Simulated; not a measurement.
# Te2P2S2, r2SCAN with spin-orbit coupling: a self-consistent calculation at fixed positions

Program: an electronic-structure code (development build), plane waves with its own PAW datasets. The cell is a known structure type with other elements put in, at an estimated volume. It was generated, and needn't be a real material.

## Input

Lengths are in Å, energies in eV and positions fractional. Keys for the starting density, mixing and convergence are left out.

```yaml
crystal:
  lattice:
    - [0.0, 0.0, 5.234349]
    - [3.808612, 0.0, 0.0]
    - [1.904306, 6.580324, -2.617174]
  atoms:
    - { symbol: Te, position: [0.6232, 0.8768, 0.2464] }
    - { symbol: Te, position: [0.3768, 0.1232, 0.7536] }
    - { symbol: P, position: [0.235, 0.5, 0.0] }
    - { symbol: P, position: [0.765, 0.5, 0.0] }
    - { symbol: S, position: [0.212, 0.788, 0.424] }
    - { symbol: S, position: [0.788, 0.212, 0.576] }
kpoints:
  mp_grid: { grid: [4, 5, 3], shift: [0.0, 0.5, 0.5] }
magnetization:
  noncollinear: true
  spin_orbit: true
scf:
  occupations: { method: fermi_dirac, width: 0.0204 }
hamiltonian:
  pseudopotentials: { kind: paw_fr }
  xc: r2scan
basis:
  ecutwfc: 500
```

## Result

- Free energy: -17292.0340 eV per cell, -2882.0057 eV per atom (its zero depends on the PAW datasets)
- Energy extrapolated to zero smearing: -17292.0328 eV per cell
- Valence electrons: 54
- k-points at the start of the run: 31
- Spin: spinor wavefunctions, with every site's spin moment under 0.01 μB

Electrons near each atom are the smooth valence density's integral over a sphere (radii in Å: Te 1.40, P 1.39, S 1.32). The spheres may overlap, only waves up to 11 Å⁻¹ are summed, and the values aren't ionic charges.

| Atom | Electrons |
|---|---|
| Te 1 | 13.83 |
| Te 2 | 13.83 |
| P 3 | 4.31 |
| P 4 | 4.31 |
| S 5 | 5.12 |
| S 6 | 5.12 |

Long-wave Fourier components of the smooth valence density, as its integral over the cell times exp(-iG·r), in electrons:

| h k l | d, Å | Re | Im |
|---|---|---|---|
| 0 0 1 | 6.580 | -0.39 | 0.00 |
| 1 0 0 | 4.864 | -15.2 | 0.00 |
| 1 0 -1 | 4.864 | -15.2 | 0.00 |
| 0 1 0 | 3.659 | 12.1 | 0.00 |
| 0 1 1 | 3.659 | 12.1 | 0.00 |
| 1 0 1 | 3.362 | 10.1 | 0.00 |
| 1 0 -2 | 3.362 | 10.1 | 0.00 |
| 0 0 2 | 3.290 | -12.3 | 0.00 |
| 1 1 0 | 3.080 | -13.9 | 0.00 |
| 1 -1 -1 | 3.080 | -13.9 | 0.00 |
| 0 1 2 | 2.876 | -18.3 | 0.00 |
| 0 1 -1 | 2.876 | -18.3 | 0.00 |
| 1 1 1 | 2.789 | -4.63 | 0.00 |
| 1 1 -1 | 2.789 | -4.62 | 0.00 |

This state isn't known to be the ground state.
